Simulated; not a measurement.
# N2Co2Bi5, r2SCAN: a self-consistent calculation at fixed positions

Program: an electronic-structure code (development build), plane waves with its own PAW datasets. The cell is a crystal's, with a point defect. It was generated, and needn't be a real material.

## Input

Lengths are in Å, energies in eV and positions fractional. Keys for the starting density, mixing and convergence are left out.

```yaml
crystal:
  lattice:
    - [6.514114, -0.034541, -0.040182]
    - [-3.28697, 5.812905, 0.060066]
    - [-0.033652, 0.038658, 5.588881]
  atoms:
    - { symbol: "N", position: [0.339084, 0.669653, 0.739229] }
    - { symbol: "N", position: [0.665829, 0.334551, 0.248545] }
    - { symbol: Co, position: [0.000106, 0.004671, 0.994352] }
    - { symbol: Co, position: [0.003427, 0.999705, 0.509326] }
    - { symbol: Bi, position: [0.152792, 0.847674, 0.248095] }
    - { symbol: Bi, position: [0.318424, 0.16055, 0.754225] }
    - { symbol: Bi, position: [0.138484, 0.30366, 0.24534] }
    - { symbol: Bi, position: [0.683984, 0.834058, 0.2519] }
    - { symbol: Bi, position: [0.847778, 0.688491, 0.745687] }
kpoints:
  mp_grid: { grid: [3, 3, 3], shift: [0.0, 0.5, 0.0] }
magnetization:
  spin_polarized: false
scf:
  occupations: { method: fermi_dirac }
  lower_state_search: "off"
hamiltonian:
  pseudopotentials: { kind: paw }
  xc: r2scan
basis:
  ecutwfc: 500
```

## Result

- Free energy: -73069.1030 eV per cell, -8118.7892 eV per atom (its zero depends on the PAW datasets)
- Energy extrapolated to zero smearing: -73068.9709 eV per cell
- Valence electrons: 119
- k-points at the start of the run: 14
- Spin: not polarised

Electrons near each atom are the smooth valence density's integral over a sphere (radii in Å: N 1.02, Co 1.39, Bi 1.40). The spheres may overlap, only waves up to 11 Å⁻¹ are summed, and the values aren't ionic charges.

| Atom | Electrons |
|---|---|
| N 1 | 4.22 |
| N 2 | 4.23 |
| Co 3 | 18.20 |
| Co 4 | 18.24 |
| Bi 5 | 13.14 |
| Bi 6 | 13.09 |
| Bi 7 | 13.07 |
| Bi 8 | 13.05 |
| Bi 9 | 13.07 |

Long-wave Fourier components of the smooth valence density, as its integral over the cell times exp(-iG·r), in electrons:

| h k l | d, Å | Re | Im |
|---|---|---|---|
| 0 1 0 | 5.795 | 37.7 | 9.61 |
| 1 -1 0 | 5.704 | 49.0 | -11.4 |
| 1 0 0 | 5.653 | 38.2 | -9.47 |
| 0 0 1 | 5.588 | 0.09 | -10.6 |
| 0 1 1 | 4.050 | -0.02 | -6.09 |
| 1 -1 -1 | 4.027 | -17.2 | -4.13 |
| 0 1 -1 | 3.995 | 0.58 | 3.08 |
| 1 0 -1 | 3.982 | -0.88 | 5.04 |
| 1 0 1 | 3.967 | 1.24 | -5.69 |
| 1 -1 1 | 3.957 | 17.3 | 5.12 |
| 1 -2 0 | 3.338 | 26.1 | -2.57 |
| 1 1 0 | 3.308 | 8.96 | -2.20 |
| 2 -1 0 | 3.257 | 25.7 | -1.17 |
| 0 2 0 | 2.897 | 0.81 | 5.95 |

This state isn't known to be the ground state.
